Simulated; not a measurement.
# F3Ag2Si2, Hartree-Fock: a self-consistent calculation at fixed positions

Program: an electronic-structure code (development build), plane waves with its own PAW datasets. The cell is a crystal's, with a point defect. It was generated, and needn't be a real material.

## Input

Lengths are in Å, energies in eV and positions fractional. Keys for the starting density, mixing and convergence are left out.

```yaml
crystal:
  lattice:
    - [3.037219, 0.094266, -0.00328]
    - [-1.436973, 2.639902, 0.003856]
    - [-0.013388, 0.010442, 12.878339]
  atoms:
    - { symbol: F, position: [0.202379, 0.660396, 0.06436] }
    - { symbol: F, position: [0.692638, 0.427599, 0.574922] }
    - { symbol: F, position: [0.26894, 0.586236, 0.415788] }
    - { symbol: Ag, position: [0.342308, 0.664484, 0.241791] }
    - { symbol: Ag, position: [0.634838, 0.297746, 0.777797] }
    - { symbol: Si, position: [0.988853, 0.04636, 0.017272] }
    - { symbol: Si, position: [0.063243, 0.039589, 0.484674] }
kpoints:
  mp_grid: { grid: [4, 4, 1], shift: [0, 0, 0] }
magnetization:
  spin_polarized: false
scf:
  occupations: { method: fermi_dirac }
hamiltonian:
  pseudopotentials: { kind: paw }
  xc: hf
basis:
  ecutwfc: 420
```

## Result

The hybrid ran on the mesh above. Its free energy and density were then corrected to a 7×7×2 mesh, by adding the change that a PBE run showed between the two meshes.

- Free energy: -18702.8199 eV per cell, -2671.8314 eV per atom (its zero depends on the PAW datasets)
- Valence electrons: 67
- k-points at the start of the run: 10
- Spin: not polarised

Electrons near each atom are the smooth valence density's integral over a sphere (radii in Å: F 0.96, Ag 1.40, Si 1.40). The spheres may overlap, only waves up to 11 Å⁻¹ are summed, and the values aren't ionic charges.

| Atom | Electrons |
|---|---|
| F 1 | 7.04 |
| F 2 | 6.87 |
| F 3 | 6.99 |
| Ag 4 | 18.10 |
| Ag 5 | 17.95 |
| Si 6 | 4.34 |
| Si 7 | 3.95 |

Long-wave Fourier components of the smooth valence density, as its integral over the cell times exp(-iG·r), in electrons:

| h k l | d, Å | Re | Im |
|---|---|---|---|
| 0 0 1 | 12.878 | -1.54 | -4.03 |
| 0 0 2 | 6.439 | -16.1 | -0.27 |
| 0 0 3 | 4.293 | -8.79 | -4.77 |
| 0 0 4 | 3.220 | 20.5 | -11.8 |
| 1 0 0 | 2.713 | -13.9 | -6.08 |
| 0 1 0 | 2.683 | -19.7 | 3.24 |
| 1 0 -1 | 2.655 | 26.6 | -0.71 |
| 1 0 1 | 2.654 | -23.0 | -5.62 |
| 0 1 1 | 2.628 | 29.3 | 5.66 |
| 0 1 -1 | 2.626 | -20.1 | -1.47 |
| 0 0 5 | 2.576 | 17.3 | -7.36 |
| 1 -1 0 | 2.574 | -17.0 | 1.68 |
| 1 -1 -1 | 2.525 | -27.9 | -1.05 |
| 1 -1 1 | 2.522 | 20.8 | 2.57 |

This state isn't known to be the ground state.
